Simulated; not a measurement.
# TlSr, PBE: a self-consistent calculation at fixed positions

Program: an electronic-structure code (development build), plane waves with its own PAW datasets. The cell is a crystal's, with a point defect. It was generated, and needn't be a real material.

## Input

Lengths are in Å, energies in eV and positions fractional. Keys for the starting density, mixing and convergence are left out.

```yaml
crystal:
  lattice:
    - [4.033722, -0.005611, 0.037195]
    - [-0.005611, 4.094719, -0.028194]
    - [0.037195, -0.028194, 3.989586]
  atoms:
    - { symbol: Tl, position: [0.970406, 0.04287, 0.042782] }
    - { symbol: Sr, position: [0.510221, 0.529233, 0.489555] }
kpoints:
  mp_grid: { grid: [5, 5, 5], shift: [0.5, 0.0, 0.5] }
magnetization:
  spin_polarized: false
scf:
  occupations: { method: fermi_dirac }
  lower_state_search: "off"
hamiltonian:
  pseudopotentials: { kind: paw }
  xc: pbe
basis:
  ecutwfc: 420
```

## Result

- Free energy: -14989.1551 eV per cell, -7494.5776 eV per atom (its zero depends on the PAW datasets)
- Energy extrapolated to zero smearing: -14989.1385 eV per cell
- Valence electrons: 23
- k-points at the start of the run: 63
- Spin: not polarised

Electrons near each atom are the smooth valence density's integral over a sphere (radii in Å: Tl 1.40, Sr 1.40). The spheres may overlap, only waves up to 11 Å⁻¹ are summed, and the values aren't ionic charges.

| Atom | Electrons |
|---|---|
| Tl 1 | 11.33 |
| Sr 2 | 8.04 |

Long-wave Fourier components of the smooth valence density, as its integral over the cell times exp(-iG·r), in electrons:

| h k l | d, Å | Re | Im |
|---|---|---|---|
| 0 1 0 | 4.094 | 2.67 | -1.29 |
| 1 0 0 | 4.033 | 2.71 | 2.06 |
| 0 0 1 | 3.989 | 2.53 | -2.77 |
| 0 1 -1 | 2.877 | 10.8 | -1.07 |
| 1 -1 0 | 2.877 | 10.2 | 3.41 |
| 1 1 0 | 2.870 | 10.7 | -1.61 |
| 1 0 1 | 2.863 | 10.8 | -0.53 |
| 0 1 1 | 2.837 | 9.79 | -3.82 |
| 1 0 -1 | 2.810 | 9.91 | 2.26 |
| 1 -1 1 | 2.359 | 1.60 | 0.31 |
| 1 1 1 | 2.333 | 1.36 | -1.09 |
| 1 1 -1 | 2.326 | 1.67 | 1.91 |
| 1 -1 -1 | 2.308 | 0.37 | 3.02 |
| 0 2 0 | 2.047 | 5.69 | -2.92 |

This state isn't known to be the ground state.
